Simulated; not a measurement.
# Cu2O4Cs2, r2SCAN: a self-consistent calculation at fixed positions

Program: an electronic-structure code (development build), plane waves with its own PAW datasets. The cell is a slab in vacuum. It was generated, and needn't be a real material.

## Input

Lengths are in Å, energies in eV and positions fractional. Keys for the starting density, mixing and convergence are left out.

```yaml
crystal:
  lattice:
    - [6.533564, 0.0, 0.0]
    - [-0.203605, 5.616389, 0.0]
    - [0.0, 0.0, 16.117495]
  atoms:
    - { symbol: Cu, position: [0.11974, 0.796583, 0.148486] }
    - { symbol: Cu, position: [0.134852, 0.275374, 0.145247] }
    - { symbol: O, position: [0.96826, 0.012371, 0.170983] }
    - { symbol: O, position: [0.323419, 0.479247, 0.121487] }
    - { symbol: O, position: [0.289546, 0.010323, 0.110986] }
    - { symbol: O, position: [0.968469, 0.497719, 0.179118] }
    - { symbol: Cs, position: [0.598273, 0.760274, 0.230679] }
    - { symbol: Cs, position: [0.661911, 0.263082, 0.055804] }
kpoints:
  mp_grid: { grid: [3, 3, 1], shift: [0.5, 0.5, 0.0] }
magnetization:
  spin_polarized: false
scf:
  occupations: { method: fermi_dirac }
  lower_state_search: "off"
hamiltonian:
  pseudopotentials: { kind: paw }
  xc: r2scan
basis:
  ecutwfc: 500
```

## Result

- Free energy: -26904.9586 eV per cell, -3363.1198 eV per atom (its zero depends on the PAW datasets)
- Energy extrapolated to zero smearing: -26904.9562 eV per cell
- Valence electrons: 80
- k-points at the start of the run: 5
- Spin: not polarised

Electrons near each atom are the smooth valence density's integral over a sphere (radii in Å: Cu 1.40, O 0.95, Cs 1.40). The spheres may overlap, only waves up to 11 Å⁻¹ are summed, and the values aren't ionic charges.

| Atom | Electrons |
|---|---|
| Cu 1 | 20.03 |
| Cu 2 | 20.17 |
| O 3 | 5.78 |
| O 4 | 5.65 |
| O 5 | 5.68 |
| O 6 | 5.63 |
| Cs 7 | 6.69 |
| Cs 8 | 6.70 |

Long-wave Fourier components of the smooth valence density, as its integral over the cell times exp(-iG·r), in electrons:

| h k l | d, Å | Re | Im |
|---|---|---|---|
| 0 0 1 | 16.117 | 46.2 | -60.1 |
| 0 0 2 | 8.059 | -17.0 | -62.9 |
| 1 0 0 | 6.529 | 22.9 | -24.2 |
| 1 0 1 | 6.052 | -6.45 | -36.8 |
| 1 0 -1 | 6.052 | 32.2 | 3.85 |
| 0 1 0 | 5.616 | 2.05 | -2.16 |
| 0 0 3 | 5.372 | -48.6 | -19.4 |
| 0 1 1 | 5.304 | 3.85 | -8.11 |
| 0 1 -1 | 5.304 | -1.16 | -5.02 |
| 1 0 2 | 5.073 | -38.8 | -19.9 |
| 1 0 -2 | 5.073 | 16.8 | 28.9 |
| 0 1 2 | 4.608 | -4.50 | -11.8 |
| 0 1 -2 | 4.608 | 4.13 | -7.69 |
| 1 -1 0 | 4.336 | 3.52 | -0.98 |

This state isn't known to be the ground state.
